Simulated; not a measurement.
# Cl8H6K2, r2SCAN: a self-consistent calculation at fixed positions

Program: an electronic-structure code (development build), plane waves with its own PAW datasets. The cell is a slab in vacuum. It was generated, and needn't be a real material.

## Input

Lengths are in Å, energies in eV and positions fractional. Keys for the starting density, mixing and convergence are left out.

```yaml
crystal:
  lattice:
    - [6.893904, 0.0, 0.0]
    - [2.700815, -10.093975, 0.0]
    - [0.0, 0.0, 20.5280141]
  atoms:
    - { symbol: Cl, position: [0.568631, 0.637679, 0.55887067] }
    - { symbol: Cl, position: [0.255944, 0.296771, 0.55256505] }
    - { symbol: Cl, position: [0.932954, 0.956641, 0.55951016] }
    - { symbol: Cl, position: [0.426672, 0.958839, 0.48352752] }
    - { symbol: Cl, position: [0.753654, 0.30003, 0.49136756] }
    - { symbol: Cl, position: [0.079007, 0.639719, 0.48439233] }
    - { symbol: H, position: [0.461632, 0.696932, 0.5859317] }
    - { symbol: H, position: [0.254365, 0.302979, 0.50234477] }
    - { symbol: H, position: [0.052563, 0.901317, 0.58216778] }
    - { symbol: H, position: [0.553801, 0.904531, 0.45999755] }
    - { symbol: H, position: [0.759453, 0.290471, 0.54090375] }
    - { symbol: H, position: [0.952745, 0.701827, 0.46154471] }
    - { symbol: Cl, position: [0.250704, 0.297823, 0.41684925] }
    - { symbol: Cl, position: [0.748655, 0.804213, 0.41800657] }
    - { symbol: K, position: [0.993145, 0.053022, 0.41595779] }
    - { symbol: K, position: [0.504455, 0.553281, 0.41406831] }
kpoints:
  mp_grid: { grid: [3, 2, 1], shift: [0.0, 0.0, 0.0] }
magnetization:
  spin_polarized: false
scf:
  occupations: { method: fermi_dirac }
  lower_state_search: "off"
hamiltonian:
  pseudopotentials: { kind: paw }
  xc: r2scan
efield:
  axis: 3
  dipole_correction: true
  amplitude: -0.192
basis:
  ecutwfc: 500
```

## Result

- Free energy: -11849.3230 eV per cell, -740.5827 eV per atom (its zero depends on the PAW datasets)
- Energy extrapolated to zero smearing: -11849.3230 eV per cell
- Valence electrons: 80
- k-points at the start of the run: 4
- Spin: not polarised

Electrons near each atom are the smooth valence density's integral over a sphere (radii in Å: Cl 1.28, H 0.66, K 1.40). The spheres may overlap, only waves up to 11 Å⁻¹ are summed, and the values aren't ionic charges.

| Atom | Electrons |
|---|---|
| Cl 1 | 6.62 |
| Cl 2 | 6.63 |
| Cl 3 | 6.63 |
| Cl 4 | 6.64 |
| Cl 5 | 6.61 |
| Cl 6 | 6.61 |
| H 7 | 1.26 |
| H 8 | 1.23 |
| H 9 | 1.27 |
| H 10 | 1.24 |
| H 11 | 1.21 |
| H 12 | 1.19 |
| Cl 13 | 6.26 |
| Cl 14 | 6.36 |
| K 15 | 7.79 |
| K 16 | 7.78 |

Long-wave Fourier components of the smooth valence density, as its integral over the cell times exp(-iG·r), in electrons:

| h k l | d, Å | Re | Im |
|---|---|---|---|
| 0 0 1 | 20.528 | -72.9 | -9.49 |
| 0 0 2 | 10.264 | 53.9 | 15.2 |
| 0 1 0 | 10.094 | 0.91 | 1.77 |
| 0 1 1 | 9.058 | -1.04 | -1.49 |
| 0 1 -1 | 9.058 | -0.57 | -1.45 |
| 0 1 2 | 7.197 | 0.71 | 0.80 |
| 0 1 -2 | 7.197 | 0.34 | 0.51 |
| 0 0 3 | 6.843 | -29.2 | -15.2 |
| 1 0 0 | 6.660 | -0.22 | -0.30 |
| 1 1 0 | 6.367 | 2.14 | -0.64 |
| 1 0 1 | 6.335 | 0.35 | 0.40 |
| 1 0 -1 | 6.335 | -0.05 | 0.22 |
| 1 1 1 | 6.081 | -1.60 | 1.16 |
| 1 1 -1 | 6.081 | -1.75 | -0.21 |

This state isn't known to be the ground state.
